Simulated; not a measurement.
# Br5Cr2Cs2, r2SCAN: a self-consistent calculation at fixed positions

Program: an electronic-structure code (development build), plane waves with its own PAW datasets. The cell is a crystal's, with a point defect. It was generated, and needn't be a real material.

## Input

Lengths are in Å, energies in eV and positions fractional. Keys for the starting density, mixing and convergence are left out.

```yaml
crystal:
  lattice:
    - [4.0454, 6.575071, -0.079294]
    - [-3.785246, 6.424872, 0.039919]
    - [-0.102214, -0.019491, 6.397077]
  atoms:
    - { symbol: Br, position: [0.167626, 0.676717, 0.269345] }
    - { symbol: Br, position: [0.323074, 0.839064, 0.764813] }
    - { symbol: Br, position: [0.168282, 0.157211, 0.265725] }
    - { symbol: Br, position: [0.855428, 0.323628, 0.776177] }
    - { symbol: Br, position: [0.669662, 0.16804, 0.271351] }
    - { symbol: Cr, position: [9.0e-05, 0.019483, 0.999704] }
    - { symbol: Cr, position: [0.990673, 0.002145, 0.495519] }
    - { symbol: Cs, position: [0.334312, 0.325293, 0.742615] }
    - { symbol: Cs, position: [0.672617, 0.6791, 0.241866] }
kpoints:
  mp_grid: { grid: [3, 3, 3], shift: [0.5, 0.5, 0.5] }
magnetization:
  spin_polarized: false
scf:
  occupations: { method: gaussian, width: 0.0927 }
  lower_state_search: "off"
hamiltonian:
  pseudopotentials: { kind: paw }
  xc: r2scan
basis:
  ecutwfc: 500
```

## Result

- Free energy: -32107.0321 eV per cell, -3567.4480 eV per atom (its zero depends on the PAW datasets)
- Energy extrapolated to zero smearing: -32107.0010 eV per cell
- Valence electrons: 81
- k-points at the start of the run: 14
- Spin: not polarised

Electrons near each atom are the smooth valence density's integral over a sphere (radii in Å: Br 1.40, Cr 1.40, Cs 1.40). The spheres may overlap, only waves up to 11 Å⁻¹ are summed, and the values aren't ionic charges.

| Atom | Electrons |
|---|---|
| Br 1 | 6.10 |
| Br 2 | 6.10 |
| Br 3 | 6.13 |
| Br 4 | 6.15 |
| Br 5 | 6.11 |
| Cr 6 | 12.93 |
| Cr 7 | 12.90 |
| Cs 8 | 6.67 |
| Cs 9 | 6.67 |

Long-wave Fourier components of the smooth valence density, as its integral over the cell times exp(-iG·r), in electrons:

| h k l | d, Å | Re | Im |
|---|---|---|---|
| 1 0 0 | 6.821 | 22.6 | -5.04 |
| 0 1 0 | 6.589 | 23.1 | -6.70 |
| 1 1 0 | 6.496 | 26.7 | -6.43 |
| 0 0 1 | 6.395 | -0.53 | -6.18 |
| 1 0 -1 | 4.736 | -5.85 | 2.61 |
| 0 1 1 | 4.644 | 5.42 | -3.54 |
| 1 0 1 | 4.597 | 5.90 | -1.79 |
| 1 1 -1 | 4.569 | -3.54 | -5.75 |
| 1 1 1 | 4.545 | 3.51 | -2.38 |
| 0 1 -1 | 4.536 | -6.36 | 2.25 |
| 1 -1 0 | 3.912 | 17.8 | 1.94 |
| 2 1 0 | 3.853 | 25.8 | -2.24 |
| 1 2 0 | 3.728 | 25.2 | -2.67 |
| 2 0 0 | 3.410 | 7.66 | -1.50 |

This state isn't known to be the ground state.
